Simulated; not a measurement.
# Al2Ag2Te4, a composed functional: a self-consistent calculation at fixed positions

Program: an electronic-structure code (development build), plane waves with its own PAW datasets. The cell is strained, with displaced atoms. It was generated, and needn't be a real material.

## Input

Lengths are in Å, energies in eV and positions fractional. Keys for the starting density, mixing and convergence are left out.

```yaml
crystal:
  lattice:
    - [-0.055658, 6.336113, 0.007939]
    - [6.372335, -0.055658, -0.058103]
    - [3.212925, 3.132769, -5.888499]
  atoms:
    - { symbol: Al, position: [0.447722, 0.488825, 0.090132] }
    - { symbol: Al, position: [0.202817, 0.750637, 0.472837] }
    - { symbol: Ag, position: [0.001591, 0.011407, 0.978842] }
    - { symbol: Ag, position: [0.750082, 0.247204, 0.486303] }
    - { symbol: Te, position: [0.330196, 0.320276, 0.813129] }
    - { symbol: Te, position: [0.607026, 0.139401, 0.239817] }
    - { symbol: Te, position: [0.850384, 0.864607, 0.774285] }
    - { symbol: Te, position: [0.115529, 0.603265, 0.282855] }
kpoints:
  mp_grid: { grid: [2, 2, 2], shift: [0, 0, 0] }
magnetization:
  spin_polarized: false
scf:
  occupations: { method: fermi_dirac }
hamiltonian:
  pseudopotentials: { kind: paw }
  xc: { preset: r2scan0, exx: 0.104 }
basis:
  ecutwfc: 500
```

## Result

The hybrid ran on the mesh above. Its free energy and density were then corrected to a 3×3×3 mesh, by adding the change that an r2SCAN run showed between the two meshes.

- Free energy: -44267.3243 eV per cell, -5533.4155 eV per atom (its zero depends on the PAW datasets)
- Valence electrons: 108
- k-points at the start of the run: 8
- Spin: not polarised

Electrons near each atom are the smooth valence density's integral over a sphere (radii in Å: Al 1.40, Ag 1.40, Te 1.40). The spheres may overlap, only waves up to 11 Å⁻¹ are summed, and the values aren't ionic charges.

| Atom | Electrons |
|---|---|
| Al 1 | 2.19 |
| Al 2 | 2.09 |
| Ag 3 | 18.40 |
| Ag 4 | 18.15 |
| Te 5 | 14.27 |
| Te 6 | 14.26 |
| Te 7 | 14.23 |
| Te 8 | 14.55 |

Long-wave Fourier components of the smooth valence density, as the integral over the cell of the density times exp(-iG·r), in electrons:

| h k l | d, Å | Re | Im |
|---|---|---|---|
| 0 0 1 | 5.863 | 5.10 | -1.19 |
| 0 1 1 | 5.642 | 14.4 | 16.6 |
| 1 0 0 | 5.579 | 16.4 | 12.8 |
| 1 0 1 | 5.569 | 11.3 | -10.7 |
| 0 1 0 | 5.555 | 16.2 | -20.6 |
| 1 -1 0 | 4.532 | 0.20 | -0.02 |
| 1 1 1 | 4.454 | 0.47 | -4.27 |
| 1 -1 -1 | 3.611 | 38.7 | -44.2 |
| 1 1 2 | 3.566 | 25.4 | -37.3 |
| 1 -1 1 | 3.560 | 34.9 | 44.9 |
| 1 1 0 | 3.527 | 18.5 | 39.9 |
| 0 1 2 | 3.359 | 13.8 | -13.6 |
| 1 0 -1 | 3.330 | 8.96 | -17.6 |
| 1 0 2 | 3.323 | 16.8 | 17.5 |

This state isn't known to be the ground state.
